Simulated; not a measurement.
# In2LiRu, PBE: a self-consistent calculation at fixed positions

Program: an electronic-structure code (development build), plane waves with its own PAW datasets. The cell is strained, with displaced atoms. It was generated, and needn't be a real material.

## Input

Lengths are in Å, energies in eV and positions fractional. Keys for the starting density, mixing and convergence are left out.

```yaml
crystal:
  lattice:
    - [0.020131, 3.180475, 3.179952]
    - [3.226011, -0.002974, 3.203057]
    - [3.202781, 3.18035, 0.020255]
  atoms:
    - { symbol: In, position: [0.244203, 0.255549, 0.280887] }
    - { symbol: In, position: [0.809254, 0.704668, 0.757855] }
    - { symbol: Li, position: [0.983112, 0.031543, 0.989318] }
    - { symbol: Ru, position: [0.500318, 0.495865, 0.491913] }
kpoints:
  mp_grid: { grid: [5, 5, 5], shift: [0.0, 0.5, 0.5] }
magnetization:
  spin_polarized: false
scf:
  occupations: { method: fermi_dirac }
  lower_state_search: "off"
hamiltonian:
  pseudopotentials: { kind: paw }
  xc: pbe
basis:
  ecutwfc: 420
```

## Result

- Free energy: -17279.0723 eV per cell, -4319.7681 eV per atom (its zero depends on the PAW datasets)
- Energy extrapolated to zero smearing: -17279.0342 eV per cell
- Valence electrons: 45
- k-points at the start of the run: 63
- Spin: not polarised

Electrons near each atom are the smooth valence density's integral over a sphere (radii in Å: In 1.40, Li 1.40, Ru 1.40). The spheres may overlap, only waves up to 11 Å⁻¹ are summed, and the values aren't ionic charges.

| Atom | Electrons |
|---|---|
| In 1 | 11.69 |
| In 2 | 11.72 |
| Li 3 | 3.04 |
| Ru 4 | 15.29 |

Long-wave Fourier components of the smooth valence density, as its integral over the cell times exp(-iG·r), in electrons:

| h k l | d, Å | Re | Im |
|---|---|---|---|
| 0 1 0 | 3.701 | -12.2 | -1.08 |
| 1 1 1 | 3.697 | -8.83 | -1.02 |
| 1 0 0 | 3.666 | -5.78 | -0.37 |
| 0 0 1 | 3.666 | -10.5 | -0.29 |
| 0 1 1 | 3.204 | -3.34 | 0.49 |
| 1 0 1 | 3.182 | -2.96 | 5.38 |
| 1 1 0 | 3.181 | -3.69 | 0.75 |
| 1 2 1 | 2.273 | 19.5 | -0.08 |
| 1 -1 0 | 2.259 | 18.4 | -2.72 |
| 1 1 2 | 2.257 | 19.1 | -2.20 |
| 0 1 -1 | 2.251 | 19.2 | 2.12 |
| 2 1 1 | 2.249 | 18.7 | -2.93 |
| 1 0 -1 | 2.242 | 19.0 | -0.78 |
| 0 2 1 | 1.938 | -0.62 | -0.60 |

This state isn't known to be the ground state.
